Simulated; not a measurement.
# S4Ta4, PBE: a self-consistent calculation at fixed positions

Program: an electronic-structure code (development build), plane waves with its own PAW datasets. The cell is a known structure type with other elements put in, then strained and with its atoms displaced. It was generated, and needn't be a real material.

## Input

Lengths are in Å, energies in eV and positions fractional. Keys for the starting density, mixing and convergence are left out.

```yaml
crystal:
  lattice:
    - [5.824215, -0.000378, 0.000226]
    - [-0.000214, 3.292396, 0.000166]
    - [0.000225, 0.000292, 5.796595]
  atoms:
    - { symbol: S, position: [0.214354, 0.252396, 0.419238] }
    - { symbol: S, position: [0.276617, 0.763384, 0.924327] }
    - { symbol: S, position: [0.728829, 0.22741, 0.084714] }
    - { symbol: S, position: [0.769831, 0.746341, 0.569478] }
    - { symbol: Ta, position: [0.008316, 0.27384, 0.823717] }
    - { symbol: Ta, position: [0.493949, 0.729915, 0.325652] }
    - { symbol: Ta, position: [0.514722, 0.241996, 0.690804] }
    - { symbol: Ta, position: [0.994238, 0.769997, 0.186565] }
kpoints:
  mp_grid: { grid: [3, 6, 3], shift: [0.0, 0.0, 0.0] }
magnetization:
  spin_polarized: false
scf:
  occupations: { method: fermi_dirac }
  lower_state_search: "off"
hamiltonian:
  pseudopotentials: { kind: paw }
  xc: pbe
basis:
  ecutwfc: 420
```

## Result

- Free energy: -43339.3274 eV per cell, -5417.4159 eV per atom (its zero depends on the PAW datasets)
- Energy extrapolated to zero smearing: -43339.2632 eV per cell
- Valence electrons: 76
- k-points at the start of the run: 28
- Spin: not polarised

Electrons near each atom are the smooth valence density's integral over a sphere (radii in Å: S 1.32, Ta 1.40). The spheres may overlap, only waves up to 11 Å⁻¹ are summed, and the values aren't ionic charges.

| Atom | Electrons |
|---|---|
| S 1 | 6.03 |
| S 2 | 6.11 |
| S 3 | 6.15 |
| S 4 | 6.23 |
| Ta 5 | 11.99 |
| Ta 6 | 12.06 |
| Ta 7 | 11.95 |
| Ta 8 | 12.11 |

Long-wave Fourier components of the smooth valence density, as its integral over the cell times exp(-iG·r), in electrons:

| h k l | d, Å | Re | Im |
|---|---|---|---|
| 1 0 0 | 5.824 | 0.26 | 0.52 |
| 0 0 1 | 5.797 | 0.01 | -0.37 |
| 1 0 1 | 4.109 | 12.6 | -1.36 |
| 1 0 -1 | 4.108 | 12.9 | 0.35 |
| 0 1 0 | 3.292 | -0.16 | 0.03 |
| 2 0 0 | 2.912 | 16.2 | -1.24 |
| 0 0 2 | 2.898 | -10.8 | 1.43 |
| 1 -1 0 | 2.866 | -0.02 | 0.54 |
| 1 1 0 | 2.866 | 0.50 | -0.02 |
| 0 1 1 | 2.863 | 18.9 | -1.60 |
| 0 1 -1 | 2.863 | -17.4 | -0.28 |
| 2 0 1 | 2.602 | 1.17 | 0.69 |
| 2 0 -1 | 2.602 | -1.00 | 0.39 |
| 1 0 2 | 2.595 | 7.42 | -0.30 |

This state isn't known to be the ground state.
